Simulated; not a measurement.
# TmRu3, a composed functional +U: a self-consistent calculation at fixed positions

Program: an electronic-structure code (development build), plane waves with its own PAW datasets. The cell is a known structure type with other elements put in, at an estimated volume. It was generated, and needn't be a real material.

## Input

Lengths are in Å, energies in eV and positions fractional. Keys for the starting density, mixing and convergence are left out.

```yaml
crystal:
  lattice:
    - [0.0, 3.98893235, 0.0]
    - [3.98893235, 0.0, 0.0]
    - [1.99446667, 1.99446667, -4.05191595]
  atoms:
    - { symbol: Tm, position: [0.0, 0.0, 0.0] }
    - { symbol: Ru, position: [0.75, 0.25, 0.5] }
    - { symbol: Ru, position: [0.25, 0.75, 0.5] }
    - { symbol: Ru, position: [0.5, 0.5, 0.0] }
kpoints:
  mp_grid: { grid: [5, 5, 5], shift: [0.0, 0.0, 0.5] }
magnetization:
  spin_polarized: false
scf:
  occupations: { method: fermi_dirac }
hamiltonian:
  pseudopotentials: { kind: paw }
  xc: { exchange: pbe, correlation: pbe }
  hubbard:
    projectors: all-electron-ortho-atomic
    sites:
      - { species: Ru, l: d, u_eff: 2.55 }
      - { species: Tm, l: f, u_eff: 5.14 }
basis:
  ecutwfc: 420
```

## Result

- Free energy: -30536.7434 eV per cell, -7634.1858 eV per atom (its zero depends on the PAW datasets)
- Energy extrapolated to zero smearing: -30536.6406 eV per cell
- Valence electrons: 71
- k-points at the start of the run: 63 (the crystal's symmetry wasn't imposed)
- Spin: not polarised

Electrons near each atom are the smooth valence density's integral over a sphere (radii in Å: Tm 1.40, Ru 1.40). The spheres may overlap, only waves up to 11 Å⁻¹ are summed, and the values aren't ionic charges.

| Atom | Electrons |
|---|---|
| Tm 1 | 21.22 |
| Ru 2 | 15.17 |
| Ru 3 | 15.17 |
| Ru 4 | 15.14 |

Eigenvalues of the Hubbard occupation matrices (for one spin):

- Tm 1 4f: 0.19 0.99 0.99 1.00 1.00 1.00 1.00
- Ru 2 4d: 0.71 0.71 0.72 0.78 0.78
- Ru 3 4d: 0.71 0.71 0.72 0.78 0.78
- Ru 4 4d: 0.64 0.64 0.67 0.82 0.88

Long-wave Fourier components of the smooth valence density, as its integral over the cell times exp(-iG·r), in electrons:

| h k l | d, Å | Re | Im |
|---|---|---|---|
| 0 0 1 | 4.052 | 6.24 | 0.00 |
| 0 1 1 | 3.579 | 6.12 | 0.00 |
| 1 0 1 | 3.579 | 6.13 | 0.00 |
| 0 1 0 | 3.579 | 6.12 | 0.00 |
| 1 0 0 | 3.579 | 6.13 | 0.00 |
| 1 -1 0 | 2.821 | 5.97 | 0.00 |
| 1 1 1 | 2.821 | 5.97 | 0.00 |
| 1 1 2 | 2.315 | 34.7 | 0.00 |
| 1 -1 1 | 2.315 | 34.7 | 0.00 |
| 1 -1 -1 | 2.315 | 34.7 | 0.00 |
| 1 1 0 | 2.315 | 34.7 | 0.00 |
| 0 1 2 | 2.237 | 5.88 | 0.00 |
| 1 0 2 | 2.237 | 5.89 | 0.00 |
| 0 1 -1 | 2.237 | 5.88 | 0.00 |

This state isn't known to be the ground state.
